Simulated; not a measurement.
# Yb2Au2Sb2, PBE: a self-consistent calculation at fixed positions

Program: an electronic-structure code (development build), plane waves with its own PAW datasets. The cell matches entry 1510287 of the Crystallography Open Database, at 0.991 times its volume per atom.

## Input

Lengths are in Å, energies in eV and positions fractional. Keys for the starting density, mixing and convergence are left out.

```yaml
crystal:
  lattice:
    - [4.43906869, 0.0, 0.0]
    - [-2.21953435, 3.84435114, 0.0]
    - [0.0, 0.0, 7.97177767]
  atoms:
    - { symbol: Yb, position: [0.0, 0.0, 0.25], spin: 1, spin_axis: [0.90392, 0.37515, -0.20538] }
    - { symbol: Yb, position: [0.0, 0.0, 0.75], spin: 1, spin_axis: [0.68128, 0.30867, 0.66377] }
    - { symbol: Au, position: [0.3333, 0.6667, 0.044] }
    - { symbol: Au, position: [0.6666, 0.3333, 0.544] }
    - { symbol: Sb, position: [0.3333, 0.6667, 0.48] }
    - { symbol: Sb, position: [0.6666, 0.3333, 0.98] }
kpoints:
  mp_grid: { grid: [5, 5, 3], shift: [0.0, 0.0, 0.5] }
magnetization:
  noncollinear: true
  spin_orbit: false
scf:
  occupations: { method: fermi_dirac }
hamiltonian:
  pseudopotentials: { kind: paw }
  xc: pbe
basis:
  ecutwfc: 420
```

## Result

- Free energy: -66861.7264 eV per cell, -11143.6211 eV per atom (its zero depends on the PAW datasets)
- Energy extrapolated to zero smearing: -66861.6530 eV per cell
- Valence electrons: 116
- k-points at the start of the run: 24
- Spin: spinor wavefunctions, with every site's spin moment under 0.01 μB

Electrons near each atom are the smooth valence density's integral over a sphere (radii in Å: Yb 1.40, Au 1.40, Sb 1.40). The spheres may overlap, only waves up to 11 Å⁻¹ are summed, and the values aren't ionic charges.

| Atom | Electrons |
|---|---|
| Yb 1 | 22.08 |
| Yb 2 | 22.08 |
| Au 3 | 18.09 |
| Au 4 | 18.09 |
| Sb 5 | 13.39 |
| Sb 6 | 13.39 |

Long-wave Fourier components of the smooth valence density, as its integral over the cell times exp(-iG·r), in electrons:

| h k l | d, Å | Re | Im |
|---|---|---|---|
| 0 0 2 | 3.986 | 7.41 | -9.64 |
| 0 1 0 | 3.844 | 12.6 | 0.00 |
| 1 0 0 | 3.844 | 12.6 | -0.01 |
| 1 -1 0 | 3.844 | 12.6 | -0.01 |
| 0 1 1 | 3.463 | 8.41 | 4.79 |
| 0 1 -1 | 3.463 | -8.41 | 4.79 |
| 1 0 1 | 3.463 | -8.41 | -4.79 |
| 1 0 -1 | 3.463 | 8.41 | -4.78 |
| 1 -1 1 | 3.463 | 8.41 | 4.79 |
| 1 -1 -1 | 3.463 | -8.41 | 4.78 |
| 0 1 2 | 2.767 | -48.5 | 3.59 |
| 0 1 -2 | 2.767 | -48.5 | -3.59 |
| 1 0 2 | 2.767 | -48.5 | 3.58 |
| 1 0 -2 | 2.767 | -48.5 | -3.59 |

This state isn't known to be the ground state.
